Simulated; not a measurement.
# SiH3O, HSE06: a self-consistent calculation at fixed positions

Program: an electronic-structure code (development build), plane waves with its own PAW datasets. The system is an isolated atom, molecule or cluster in a periodic box.

## Input

Lengths are in Å, energies in eV and positions fractional. Keys for the starting density, mixing and convergence are left out.

```yaml
crystal:
  lattice:
    - [12.692183, 0.0, 0.0]
    - [0.0, 12.692183, 0.0]
    - [0.0, 0.0, 12.692183]
  atoms:
    - { symbol: Si, position: [0.5, 0.5, 0.5], spin: 1.0 }
    - { symbol: H, position: [0.587712977, 0.5, 0.560849169], spin: 0.0 }
    - { symbol: O, position: [0.388184444, 0.5, 0.577569864], spin: 0.0 }
    - { symbol: H, position: [0.385357726, 0.5, 0.653942566], spin: 0.0 }
    - { symbol: H, position: [0.31565813, 0.5, 0.553471859], spin: 0.0 }
kpoints:
  mp_grid: { grid: [1, 1, 1], shift: [0, 0, 0] }
magnetization:
  spin_polarized: true
scf:
  occupations: { method: fermi_dirac, width: 0.0692 }
hamiltonian:
  pseudopotentials: { kind: paw }
  xc: hse06
basis:
  ecutwfc: 420
```

## Result

- Free energy: -1247.0891 eV per cell, -249.4178 eV per atom (its zero depends on the PAW datasets)
- Valence electrons: 13
- k-points at the start of the run: 1
- Spin: collinear
- Total spin moment of the cell: about 1.0 μB

Electrons near each atom are the smooth valence density's integral over a sphere (radii in Å: Si 1.40, H 0.66, O 0.95). The spheres may overlap, only waves up to 11 Å⁻¹ are summed, and the values aren't ionic charges. The spin moments are the program's own, from other spheres that don't overlap.

| Atom | Electrons | Spin moment, μB |
|---|---|---|
| Si 1 | 3.98 | 0.04 |
| H 2 | 0.81 | 0.00 |
| O 3 | 6.12 | 0.02 |
| H 4 | 1.03 | 0.00 |
| H 5 | 1.01 | 0.00 |

Long-wave Fourier components of the smooth valence density, as its integral over the cell times exp(-iG·r), in electrons:

| h k l | d, Å | Re | Im |
|---|---|---|---|
| 0 0 1 | 12.692 | -11.4 | 3.87 |
| 0 1 0 | 12.692 | -12.4 | 0.00 |
| 1 0 0 | 12.692 | -10.4 | -4.48 |
| 0 1 1 | 8.975 | 10.8 | -3.80 |
| 0 1 -1 | 8.975 | 10.8 | 3.80 |
| 1 0 1 | 8.975 | 11.2 | 0.95 |
| 1 0 -1 | 8.975 | 6.99 | 6.56 |
| 1 1 0 | 8.975 | 9.86 | 4.38 |
| 1 -1 0 | 8.975 | 9.86 | 4.38 |
| 1 1 1 | 7.328 | -10.7 | -0.92 |
| 1 1 -1 | 7.328 | -6.58 | -6.44 |
| 1 -1 1 | 7.328 | -10.7 | -0.92 |
| 1 -1 -1 | 7.328 | -6.58 | -6.44 |
| 0 0 2 | 6.346 | 7.29 | -6.23 |

This state isn't known to be the ground state.
